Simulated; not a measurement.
# Pd2C2Te2VPbO3, PBE +U: a self-consistent calculation at fixed positions

Program: an electronic-structure code (development build), plane waves with its own PAW datasets. The cell is a stack of two films. It was generated, and needn't be a real material.

## Input

Lengths are in Å, energies in eV and positions fractional. Keys for the starting density, mixing and convergence are left out.

```yaml
crystal:
  lattice:
    - [3.975066, -0.001281, 0.000359]
    - [0.001281, -3.977204, -5.8e-05]
    - [0.001137, 0.000184, 12.581724]
  atoms:
    - { symbol: Pd, position: [0.15863, 0.718717, 0.284295] }
    - { symbol: Pd, position: [0.674275, 0.216343, 0.286488] }
    - { symbol: C, position: [0.161921, 0.21649, 0.092988] }
    - { symbol: C, position: [0.662773, 0.728639, 0.477915] }
    - { symbol: Te, position: [0.169398, 0.214128, 0.411387] }
    - { symbol: Te, position: [0.657812, 0.707581, 0.163922] }
    - { symbol: V, position: [0.518832, 0.809194, 0.902372] }
    - { symbol: Pb, position: [0.033115, 0.289027, 0.751333] }
    - { symbol: O, position: [0.51476, 0.28856, 0.857932] }
    - { symbol: O, position: [0.01473, 0.79587, 0.858331] }
    - { symbol: O, position: [0.506772, 0.793276, 0.679284] }
kpoints:
  mp_grid: { grid: [5, 5, 2], shift: [0.5, 0.0, 0.0] }
magnetization:
  spin_polarized: false
scf:
  occupations: { method: cold, width: 0.2231 }
  lower_state_search: "off"
hamiltonian:
  pseudopotentials: { kind: paw }
  xc: pbe
  hubbard:
    projectors: all-electron-ortho-atomic
    sites:
      - { species: Pd, l: d, u: 1.91, j: 0.51 }
      - { species: V, l: d, u: 6.11, j: 0.43 }
basis:
  ecutwfc: 420
```

## Result

- Free energy: -44908.1597 eV per cell, -4082.5600 eV per atom (its zero depends on the PAW datasets)
- Energy extrapolated to zero smearing: -44908.1676 eV per cell
- Valence electrons: 121
- k-points at the start of the run: 26
- Spin: not polarised

Electrons near each atom are the smooth valence density's integral over a sphere (radii in Å: Pd 1.40, C 1.06, Te 1.40, V 1.40, Pb 1.40, O 0.95). The spheres may overlap, only waves up to 11 Å⁻¹ are summed, and the values aren't ionic charges.

| Atom | Electrons |
|---|---|
| Pd 1 | 17.74 |
| Pd 2 | 17.74 |
| C 3 | 3.02 |
| C 4 | 2.95 |
| Te 5 | 14.19 |
| Te 6 | 14.26 |
| V 7 | 11.94 |
| Pb 8 | 11.83 |
| O 9 | 5.66 |
| O 10 | 5.65 |
| O 11 | 5.30 |

Eigenvalues of the Hubbard occupation matrices (for one spin):

- Pd 1 4d: 0.91 0.91 0.93 0.96 0.97
- Pd 2 4d: 0.91 0.91 0.93 0.96 0.97
- V 7 3d: 0.07 0.07 0.16 0.31 0.93

Long-wave Fourier components of the smooth valence density, as its integral over the cell times exp(-iG·r), in electrons:

| h k l | d, Å | Re | Im |
|---|---|---|---|
| 0 0 1 | 12.582 | 1.74 | -23.0 |
| 0 0 2 | 6.291 | -38.8 | 29.2 |
| 0 0 3 | 4.194 | -3.19 | 9.15 |
| 0 1 0 | 3.977 | 2.80 | 4.67 |
| 1 0 0 | 3.975 | -4.98 | -0.34 |
| 0 1 -1 | 3.792 | -2.38 | 13.0 |
| 0 1 1 | 3.792 | 1.37 | 16.8 |
| 1 0 1 | 3.791 | -7.07 | 8.83 |
| 1 0 -1 | 3.790 | -14.1 | 9.68 |
| 0 1 -2 | 3.362 | -6.81 | -6.10 |
| 0 1 2 | 3.362 | 15.4 | 6.25 |
| 1 0 2 | 3.361 | 6.73 | -1.52 |
| 1 0 -2 | 3.360 | -16.6 | -9.08 |
| 0 0 4 | 3.145 | -3.90 | 2.12 |

This state isn't known to be the ground state.
